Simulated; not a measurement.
# TmInNi4, PBE: a self-consistent calculation at fixed positions

Program: an electronic-structure code (development build), plane waves with its own PAW datasets. The cell is strained, with displaced atoms. It was generated, and needn't be a real material.

## Input

Lengths are in Å, energies in eV and positions fractional. Keys for the starting density, mixing and convergence are left out.

```yaml
crystal:
  lattice:
    - [-0.044398, 3.500824, 3.582391]
    - [3.528704, -0.034329, 3.572322]
    - [3.50714, 3.469191, -0.012765]
  atoms:
    - { symbol: Tm, position: [0.742395, 0.769657, 0.799328] }
    - { symbol: In, position: [0.020858, 0.022797, 0.996571] }
    - { symbol: Ni, position: [0.400618, 0.400412, 0.358039] }
    - { symbol: Ni, position: [0.876248, 0.373006, 0.356119] }
    - { symbol: Ni, position: [0.386864, 0.321575, 0.865668] }
    - { symbol: Ni, position: [0.391248, 0.864441, 0.360194] }
kpoints:
  mp_grid: { grid: [5, 5, 5], shift: [0.0, 0.5, 0.5] }
magnetization:
  spin_polarized: false
scf:
  occupations: { method: fermi_dirac }
  lower_state_search: "off"
hamiltonian:
  pseudopotentials: { kind: paw }
  xc: pbe
basis:
  ecutwfc: 420
```

## Result

- Free energy: -41869.0338 eV per cell, -6978.1723 eV per atom (its zero depends on the PAW datasets)
- Energy extrapolated to zero smearing: -41868.7702 eV per cell
- Valence electrons: 108
- k-points at the start of the run: 63
- Spin: not polarised

Electrons near each atom are the smooth valence density's integral over a sphere (radii in Å: Tm 1.40, In 1.40, Ni 1.38). The spheres may overlap, only waves up to 11 Å⁻¹ are summed, and the values aren't ionic charges.

| Atom | Electrons |
|---|---|
| Tm 1 | 21.19 |
| In 2 | 11.60 |
| Ni 3 | 17.82 |
| Ni 4 | 17.83 |
| Ni 5 | 17.89 |
| Ni 6 | 17.84 |

Long-wave Fourier components of the smooth valence density, as its integral over the cell times exp(-iG·r), in electrons:

| h k l | d, Å | Re | Im |
|---|---|---|---|
| 1 0 0 | 4.123 | -16.6 | -0.83 |
| 0 1 0 | 4.107 | -8.13 | -5.44 |
| 0 0 1 | 4.073 | -3.70 | -6.73 |
| 1 1 1 | 4.054 | -26.8 | -5.69 |
| 1 1 0 | 3.584 | -8.52 | -2.29 |
| 0 1 1 | 3.540 | -0.21 | 7.38 |
| 1 0 1 | 3.502 | -5.71 | 3.58 |
| 1 0 -1 | 2.526 | 19.0 | 1.48 |
| 1 -1 0 | 2.513 | 19.3 | -0.16 |
| 1 2 1 | 2.510 | 16.3 | 2.93 |
| 0 1 -1 | 2.506 | 19.9 | -6.05 |
| 2 1 1 | 2.503 | 19.6 | -1.45 |
| 1 1 2 | 2.466 | 17.1 | -8.70 |
| 2 1 0 | 2.161 | 18.1 | -30.4 |

This state isn't known to be the ground state.
